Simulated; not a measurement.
# PZn3, a composed functional: a self-consistent calculation at fixed positions

Program: an electronic-structure code (development build), plane waves with its own PAW datasets. The cell is a known structure type with other elements put in, at an estimated volume. It was generated, and needn't be a real material.

## Input

Lengths are in Å, energies in eV and positions fractional. Keys for the starting density, mixing and convergence are left out.

```yaml
crystal:
  lattice:
    - [3.895161, 0.0, 0.0]
    - [0.0, 3.895161, 0.0]
    - [0.0, 0.0, 3.895161]
  atoms:
    - { symbol: P, position: [0.0, 0.0, 0.0] }
    - { symbol: Zn, position: [0.0, 0.5, 0.5] }
    - { symbol: Zn, position: [0.5, 0.0, 0.5] }
    - { symbol: Zn, position: [0.5, 0.5, 0.0] }
kpoints:
  mp_grid: { grid: [5, 5, 5], shift: [0.5, 0.5, 0.5] }
magnetization:
  spin_polarized: false
scf:
  occupations: { method: fermi_dirac }
  lower_state_search: "off"
hamiltonian:
  pseudopotentials: { kind: paw }
  xc: { exchange: slater, correlation: pbe }
basis:
  ecutwfc: 420
```

## Result

- Free energy: -10349.7111 eV per cell, -2587.4278 eV per atom (its zero depends on the PAW datasets)
- Energy extrapolated to zero smearing: -10349.6888 eV per cell
- Valence electrons: 41
- k-points at the start of the run: 10
- Spin: not polarised

Electrons near each atom are the smooth valence density's integral over a sphere (radii in Å: P 1.39, Zn 1.40). The spheres may overlap, only waves up to 11 Å⁻¹ are summed, and the values aren't ionic charges.

| Atom | Electrons |
|---|---|
| P 1 | 4.29 |
| Zn 2 | 11.33 |
| Zn 3 | 11.33 |
| Zn 4 | 11.33 |

Long-wave Fourier components of the smooth valence density, as its integral over the cell times exp(-iG·r), in electrons:

| h k l | d, Å | Re | Im |
|---|---|---|---|
| 0 0 1 | 3.895 | -6.86 | 0.00 |
| 0 1 0 | 3.895 | -6.86 | 0.00 |
| 1 0 0 | 3.895 | -6.86 | 0.00 |
| 0 1 1 | 2.754 | -6.61 | 0.00 |
| 0 1 -1 | 2.754 | -6.61 | 0.00 |
| 1 0 1 | 2.754 | -6.61 | 0.00 |
| 1 0 -1 | 2.754 | -6.61 | 0.00 |
| 1 1 0 | 2.754 | -6.61 | 0.00 |
| 1 -1 0 | 2.754 | -6.61 | 0.00 |
| 1 1 1 | 2.249 | 21.5 | 0.00 |
| 1 1 -1 | 2.249 | 21.5 | 0.00 |
| 1 -1 1 | 2.249 | 21.5 | 0.00 |
| 1 -1 -1 | 2.249 | 21.5 | 0.00 |
| 0 0 2 | 1.948 | 18.8 | 0.00 |

This state isn't known to be the ground state.
